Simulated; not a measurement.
# Pt4Sb4Fe4, r2SCAN: a self-consistent calculation at fixed positions

Program: an electronic-structure code (development build), plane waves with its own PAW datasets. The cell is strained, with displaced atoms. It was generated, and needn't be a real material.

## Input

Lengths are in Å, energies in eV and positions fractional. Keys for the starting density, mixing and convergence are left out.

```yaml
crystal:
  lattice:
    - [6.537877, 0.008327, 0.006286]
    - [0.008327, 6.540112, 0.020884]
    - [0.006286, 0.020884, 6.556233]
  atoms:
    - { symbol: Pt, position: [0.007654, 0.010446, 0.957256] }
    - { symbol: Pt, position: [0.493472, 0.019092, 0.53488] }
    - { symbol: Pt, position: [0.514392, 0.488515, 0.959589] }
    - { symbol: Pt, position: [0.014343, 0.484711, 0.513838] }
    - { symbol: Sb, position: [0.403784, 0.363653, 0.389168] }
    - { symbol: Sb, position: [0.127128, 0.632004, 0.88637] }
    - { symbol: Sb, position: [0.847609, 0.15026, 0.635884] }
    - { symbol: Sb, position: [0.592694, 0.856972, 0.156951] }
    - { symbol: Fe, position: [0.624906, 0.633195, 0.60454] }
    - { symbol: Fe, position: [0.888463, 0.349672, 0.110069] }
    - { symbol: Fe, position: [0.13882, 0.860431, 0.382652] }
    - { symbol: Fe, position: [0.383763, 0.099844, 0.889576] }
kpoints:
  mp_grid: { grid: [3, 3, 3], shift: [0.5, 0.5, 0.0] }
magnetization:
  spin_polarized: false
scf:
  occupations: { method: fermi_dirac }
  lower_state_search: "off"
hamiltonian:
  pseudopotentials: { kind: paw }
  xc: r2scan
basis:
  ecutwfc: 500
```

## Result

- Free energy: -94074.4736 eV per cell, -7839.5395 eV per atom (its zero depends on the PAW datasets)
- Energy extrapolated to zero smearing: -94074.0500 eV per cell
- Valence electrons: 196
- k-points at the start of the run: 14
- Spin: not polarised

Electrons near each atom are the smooth valence density's integral over a sphere (radii in Å: Pt 1.40, Sb 1.40, Fe 1.40). The spheres may overlap, only waves up to 11 Å⁻¹ are summed, and the values aren't ionic charges.

| Atom | Electrons |
|---|---|
| Pt 1 | 17.03 |
| Pt 2 | 17.16 |
| Pt 3 | 16.87 |
| Pt 4 | 16.97 |
| Sb 5 | 13.06 |
| Sb 6 | 13.02 |
| Sb 7 | 13.16 |
| Sb 8 | 12.96 |
| Fe 9 | 15.21 |
| Fe 10 | 15.12 |
| Fe 11 | 14.99 |
| Fe 12 | 15.30 |

Long-wave Fourier components of the smooth valence density, as its integral over the cell times exp(-iG·r), in electrons:

| h k l | d, Å | Re | Im |
|---|---|---|---|
| 0 0 1 | 6.556 | -2.04 | 11.5 |
| 0 1 0 | 6.540 | 1.16 | -4.60 |
| 1 0 0 | 6.538 | -5.71 | -1.57 |
| 0 1 1 | 4.645 | 6.25 | -3.32 |
| 1 0 1 | 4.634 | 2.85 | -3.67 |
| 1 1 0 | 4.630 | 2.80 | -9.83 |
| 1 0 -1 | 4.625 | 6.81 | 0.52 |
| 1 -1 0 | 4.618 | -9.82 | -5.23 |
| 0 1 -1 | 4.615 | -0.51 | -6.62 |
| 1 1 1 | 3.792 | 17.7 | -4.42 |
| 1 -1 -1 | 3.781 | 14.6 | -2.76 |
| 1 1 -1 | 3.771 | 21.9 | -6.17 |
| 1 -1 1 | 3.770 | 17.7 | 3.57 |
| 0 0 2 | 3.278 | 49.4 | 5.64 |

This state isn't known to be the ground state.
